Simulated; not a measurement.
# Mn2Cl6Rb2, PBE: a self-consistent calculation at fixed positions

Program: an electronic-structure code (development build), plane waves with its own PAW datasets. The cell is a known structure type with other elements put in, then strained and with its atoms displaced. It was generated, and needn't be a real material.

## Input

Lengths are in Å, energies in eV and positions fractional. Keys for the starting density, mixing and convergence are left out.

```yaml
crystal:
  lattice:
    - [3.743224, 6.477835, -0.000531]
    - [-3.740843, 6.47646, 0.008693]
    - [-0.007748, 0.003958, 6.27177]
  atoms:
    - { symbol: Mn, position: [0.994571, 0.008831, 0.004122] }
    - { symbol: Mn, position: [0.98365, 0.023759, 0.503067] }
    - { symbol: Cl, position: [0.171324, 0.169785, 0.264834] }
    - { symbol: Cl, position: [0.81213, 0.32829, 0.764665] }
    - { symbol: Cl, position: [0.6752, 0.142213, 0.275401] }
    - { symbol: Cl, position: [0.843884, 0.849035, 0.760351] }
    - { symbol: Cl, position: [0.192548, 0.673832, 0.270908] }
    - { symbol: Cl, position: [0.323535, 0.837922, 0.734465] }
    - { symbol: Rb, position: [0.329775, 0.339927, 0.763698] }
    - { symbol: Rb, position: [0.623694, 0.668641, 0.268645] }
kpoints:
  mp_grid: { grid: [3, 3, 3], shift: [0.0, 0.5, 0.5] }
magnetization:
  spin_polarized: false
scf:
  occupations: { method: gaussian, width: 0.0297 }
  lower_state_search: "off"
hamiltonian:
  pseudopotentials: { kind: paw }
  xc: pbe
basis:
  ecutwfc: 420
```

## Result

- Free energy: -20817.7602 eV per cell, -2081.7760 eV per atom (its zero depends on the PAW datasets)
- Energy extrapolated to zero smearing: -20817.7526 eV per cell
- Valence electrons: 90
- k-points at the start of the run: 14
- Spin: not polarised

Electrons near each atom are the smooth valence density's integral over a sphere (radii in Å: Mn 1.40, Cl 1.28, Rb 1.40). The spheres may overlap, only waves up to 11 Å⁻¹ are summed, and the values aren't ionic charges.

| Atom | Electrons |
|---|---|
| Mn 1 | 13.87 |
| Mn 2 | 13.95 |
| Cl 3 | 6.15 |
| Cl 4 | 6.16 |
| Cl 5 | 6.16 |
| Cl 6 | 6.16 |
| Cl 7 | 6.15 |
| Cl 8 | 6.15 |
| Rb 9 | 7.42 |
| Rb 10 | 7.43 |

Long-wave Fourier components of the smooth valence density, as the integral over the cell of the density times exp(-iG·r), in electrons:

| h k l | d, Å | Re | Im |
|---|---|---|---|
| 1 0 0 | 6.481 | 23.7 | 0.12 |
| 0 1 0 | 6.479 | 27.4 | -2.44 |
| 1 1 0 | 6.477 | 30.0 | -0.78 |
| 0 0 1 | 6.272 | -2.20 | -0.01 |
| 0 1 1 | 4.513 | 1.77 | -0.40 |
| 1 0 -1 | 4.511 | 0.65 | -2.16 |
| 1 1 1 | 4.508 | -4.04 | 1.02 |
| 1 0 1 | 4.504 | 1.00 | 1.60 |
| 1 1 -1 | 4.503 | 2.68 | 0.94 |
| 0 1 -1 | 4.500 | -2.88 | 0.37 |
| 1 -1 0 | 3.742 | 23.9 | 6.48 |
| 2 1 0 | 3.741 | 23.3 | 3.95 |
| 1 2 0 | 3.740 | 24.3 | 0.69 |
| 2 0 0 | 3.241 | 5.01 | 2.73 |

This state isn't known to be the ground state. Spin polarisation was switched off, and a magnetic state may lie much lower.
